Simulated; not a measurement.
# Cl8Ag2Au2Br, PBE: a self-consistent calculation at fixed positions

Program: an electronic-structure code (development build), plane waves with its own PAW datasets. The cell is a crystal's, with a point defect. It was generated, and needn't be a real material.

## Input

Lengths are in Å, energies in eV and positions fractional. Keys for the starting density, mixing and convergence are left out.

```yaml
crystal:
  lattice:
    - [-1.1e-05, 4.170729, 0.024446]
    - [3.161212, -2.052552, 5.292618]
    - [10.856047, 2.052517, -5.526569]
  atoms:
    - { symbol: Cl, position: [0.295154, 0.125096, 0.140445] }
    - { symbol: Cl, position: [0.862306, 0.376535, 0.352334] }
    - { symbol: Cl, position: [0.75621, 0.846577, 0.829816] }
    - { symbol: Cl, position: [0.218128, 0.642858, 0.655207] }
    - { symbol: Cl, position: [0.232349, 0.319676, 0.920284] }
    - { symbol: Cl, position: [0.27007, 0.179086, 0.589805] }
    - { symbol: Cl, position: [0.807779, 0.659955, 0.105147] }
    - { symbol: Cl, position: [0.709842, 0.843717, 0.419608] }
    - { symbol: Ag, position: [0.760827, 0.240302, 0.779942] }
    - { symbol: Ag, position: [0.318413, 0.769972, 0.258966] }
    - { symbol: Au, position: [0.003873, 0.026436, 0.005445] }
    - { symbol: Au, position: [0.453783, 0.516808, 0.498499] }
    - { symbol: Br, position: [0.017551, 0.392389, 0.133577] }
kpoints:
  mp_grid: { grid: [5, 3, 2], shift: [0.0, 0.0, 0.0] }
magnetization:
  spin_polarized: false
scf:
  occupations: { method: fermi_dirac, width: 0.0844 }
  lower_state_search: "off"
hamiltonian:
  pseudopotentials: { kind: paw }
  xc: pbe
basis:
  ecutwfc: 420
```

## Result

- Free energy: -52897.4670 eV per cell, -4069.0359 eV per atom (its zero depends on the PAW datasets)
- Energy extrapolated to zero smearing: -52897.4119 eV per cell
- Valence electrons: 139
- k-points at the start of the run: 16
- Spin: not polarised

Electrons near each atom are the smooth valence density's integral over a sphere (radii in Å: Cl 1.28, Ag 1.40, Au 1.40, Br 1.40). The spheres may overlap, only waves up to 11 Å⁻¹ are summed, and the values aren't ionic charges.

| Atom | Electrons |
|---|---|
| Cl 1 | 6.39 |
| Cl 2 | 6.13 |
| Cl 3 | 6.10 |
| Cl 4 | 6.17 |
| Cl 5 | 6.58 |
| Cl 6 | 6.20 |
| Cl 7 | 6.29 |
| Cl 8 | 6.30 |
| Ag 9 | 17.80 |
| Ag 10 | 17.82 |
| Au 11 | 18.24 |
| Au 12 | 17.97 |
| Br 13 | 6.25 |

Long-wave Fourier components of the smooth valence density, as its integral over the cell times exp(-iG·r), in electrons:

| h k l | d, Å | Re | Im |
|---|---|---|---|
| 0 0 1 | 12.161 | 6.04 | -5.55 |
| 0 1 0 | 6.162 | -1.48 | -4.20 |
| 0 0 2 | 6.080 | 2.08 | 0.24 |
| 0 1 1 | 5.648 | 55.2 | -9.32 |
| 0 1 -1 | 5.357 | 1.86 | -13.5 |
| 0 1 2 | 4.477 | -0.74 | -2.27 |
| 0 1 -2 | 4.193 | -3.20 | -6.87 |
| 0 0 3 | 4.054 | -9.96 | -4.92 |
| 1 0 1 | 3.921 | 11.2 | 8.75 |
| 1 -1 0 | 3.904 | 6.26 | 16.4 |
| 1 0 0 | 3.902 | 2.71 | -4.66 |
| 1 -1 1 | 3.871 | 2.10 | -1.30 |
| 1 0 2 | 3.582 | -14.7 | -9.59 |
| 1 -1 -1 | 3.580 | 7.56 | -8.70 |

This state isn't known to be the ground state.
